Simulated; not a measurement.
# RuSb2S2, a composed functional: a self-consistent calculation at fixed positions

Program: an electronic-structure code (development build), plane waves with its own PAW datasets. The cell is a crystal's, with a point defect. It was generated, and needn't be a real material.

## Input

Lengths are in Å, energies in eV and positions fractional. Keys for the starting density, mixing and convergence are left out.

```yaml
crystal:
  lattice:
    - [5.112728, 0.059877, -0.046908]
    - [0.071907, 5.856205, -0.068326]
    - [-0.034731, -0.042126, 3.699812]
  atoms:
    - { symbol: Ru, position: [0.258159, 0.991772, 0.011583] }
    - { symbol: Sb, position: [0.021058, 0.362259, 0.999337] }
    - { symbol: Sb, position: [0.945204, 0.877581, 0.509616] }
    - { symbol: S, position: [0.450902, 0.634183, 0.990167] }
    - { symbol: S, position: [0.554691, 0.129004, 0.491034] }
kpoints:
  mp_grid: { grid: [4, 3, 5], shift: [0.5, 0.0, 0.0] }
magnetization:
  spin_polarized: false
scf:
  occupations: { method: gaussian, width: 0.0914 }
  lower_state_search: "off"
hamiltonian:
  pseudopotentials: { kind: paw }
  xc: { exchange: r2scan, correlation: pbe }
basis:
  ecutwfc: 500
```

## Result

- Free energy: -20698.7392 eV per cell, -4139.7478 eV per atom (its zero depends on the PAW datasets)
- Energy extrapolated to zero smearing: -20698.7340 eV per cell
- Valence electrons: 58
- k-points at the start of the run: 30
- Spin: not polarised

Electrons near each atom are the smooth valence density's integral over a sphere (radii in Å: Ru 1.40, Sb 1.40, S 1.32). The spheres may overlap, only waves up to 11 Å⁻¹ are summed, and the values aren't ionic charges.

| Atom | Electrons |
|---|---|
| Ru 1 | 15.48 |
| Sb 2 | 12.98 |
| Sb 3 | 13.15 |
| S 4 | 5.26 |
| S 5 | 5.35 |

Long-wave Fourier components of the smooth valence density, as its integral over the cell times exp(-iG·r), in electrons:

| h k l | d, Å | Re | Im |
|---|---|---|---|
| 0 1 0 | 5.854 | 14.8 | 0.04 |
| 1 0 0 | 5.111 | 14.1 | -10.7 |
| 1 1 0 | 3.896 | -1.36 | -7.89 |
| 1 -1 0 | 3.806 | 1.09 | -5.48 |
| 0 0 1 | 3.699 | 11.4 | -0.15 |
| 0 1 -1 | 3.159 | -5.67 | -8.12 |
| 0 1 1 | 3.095 | -6.64 | -9.22 |
| 1 0 -1 | 3.022 | 0.88 | -16.1 |
| 1 0 1 | 2.971 | -0.68 | -14.8 |
| 0 2 0 | 2.927 | 8.00 | 13.1 |
| 1 1 -1 | 2.722 | -6.04 | -24.8 |
| 1 -1 1 | 2.654 | -10.2 | 4.82 |
| 1 -1 -1 | 2.651 | -9.00 | 3.55 |
| 1 1 1 | 2.644 | -7.70 | -23.3 |

This state isn't known to be the ground state.
